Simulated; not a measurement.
# AgNd2NiO5, PBE: a self-consistent calculation at fixed positions

Program: an electronic-structure code (development build), plane waves with its own PAW datasets. The cell is a known structure type with other elements put in, at an estimated volume. It was generated, and needn't be a real material.

## Input

Lengths are in Å, energies in eV and positions fractional. Keys for the starting density, mixing and convergence are left out.

```yaml
crystal:
  lattice:
    - [0.0, 5.684031, 0.0]
    - [3.66894, 0.0, 0.0]
    - [1.83447, 2.842015, -5.581024]
  atoms:
    - { symbol: Ag, position: [0.0, 0.0, 0.0] }
    - { symbol: Nd, position: [0.7023, 0.2023, 0.5954] }
    - { symbol: Nd, position: [0.2977, 0.7977, 0.4046] }
    - { symbol: Ni, position: [0.5, 0.5, 0.0] }
    - { symbol: O, position: [0.112, 0.356, 0.288] }
    - { symbol: O, position: [0.6, 0.356, 0.288] }
    - { symbol: O, position: [0.888, 0.644, 0.712] }
    - { symbol: O, position: [0.4, 0.644, 0.712] }
    - { symbol: O, position: [0.5, 0.0, 0.0] }
kpoints:
  mp_grid: { grid: [4, 5, 3], shift: [0.5, 0.5, 0.5] }
magnetization:
  spin_polarized: false
scf:
  occupations: { method: fermi_dirac }
  lower_state_search: "off"
hamiltonian:
  pseudopotentials: { kind: paw }
  xc: pbe
basis:
  ecutwfc: 420
```

## Result

- Free energy: -30931.9383 eV per cell, -3436.8820 eV per atom (its zero depends on the PAW datasets)
- Energy extrapolated to zero smearing: -30931.4666 eV per cell
- Valence electrons: 95
- k-points at the start of the run: 30
- Spin: not polarised

Electrons near each atom are the smooth valence density's integral over a sphere (radii in Å: Ag 1.40, Nd 1.40, Ni 1.38, O 0.95). The spheres may overlap, only waves up to 11 Å⁻¹ are summed, and the values aren't ionic charges.

| Atom | Electrons |
|---|---|
| Ag 1 | 17.72 |
| Nd 2 | 11.77 |
| Nd 3 | 11.77 |
| Ni 4 | 18.38 |
| O 5 | 5.64 |
| O 6 | 5.64 |
| O 7 | 5.64 |
| O 8 | 5.64 |
| O 9 | 5.79 |

Long-wave Fourier components of the smooth valence density, as its integral over the cell times exp(-iG·r), in electrons:

| h k l | d, Å | Re | Im |
|---|---|---|---|
| 0 0 1 | 5.581 | 15.4 | 0.00 |
| 1 0 0 | 5.065 | -11.8 | 0.00 |
| 1 0 1 | 5.065 | -11.8 | 0.00 |
| 0 1 0 | 3.486 | -3.15 | 0.00 |
| 0 1 1 | 3.486 | -3.15 | 0.00 |
| 1 0 2 | 3.113 | 6.09 | 0.00 |
| 1 0 -1 | 3.113 | 6.09 | 0.00 |
| 1 -1 0 | 3.083 | 9.08 | 0.00 |
| 1 1 1 | 3.083 | 9.08 | 0.00 |
| 2 0 1 | 2.842 | 24.5 | 0.00 |
| 0 0 2 | 2.791 | 18.5 | 0.00 |
| 1 1 0 | 2.698 | 29.6 | 0.00 |
| 1 1 2 | 2.698 | 29.6 | 0.00 |
| 1 -1 1 | 2.698 | 29.6 | 0.00 |

This state isn't known to be the ground state.
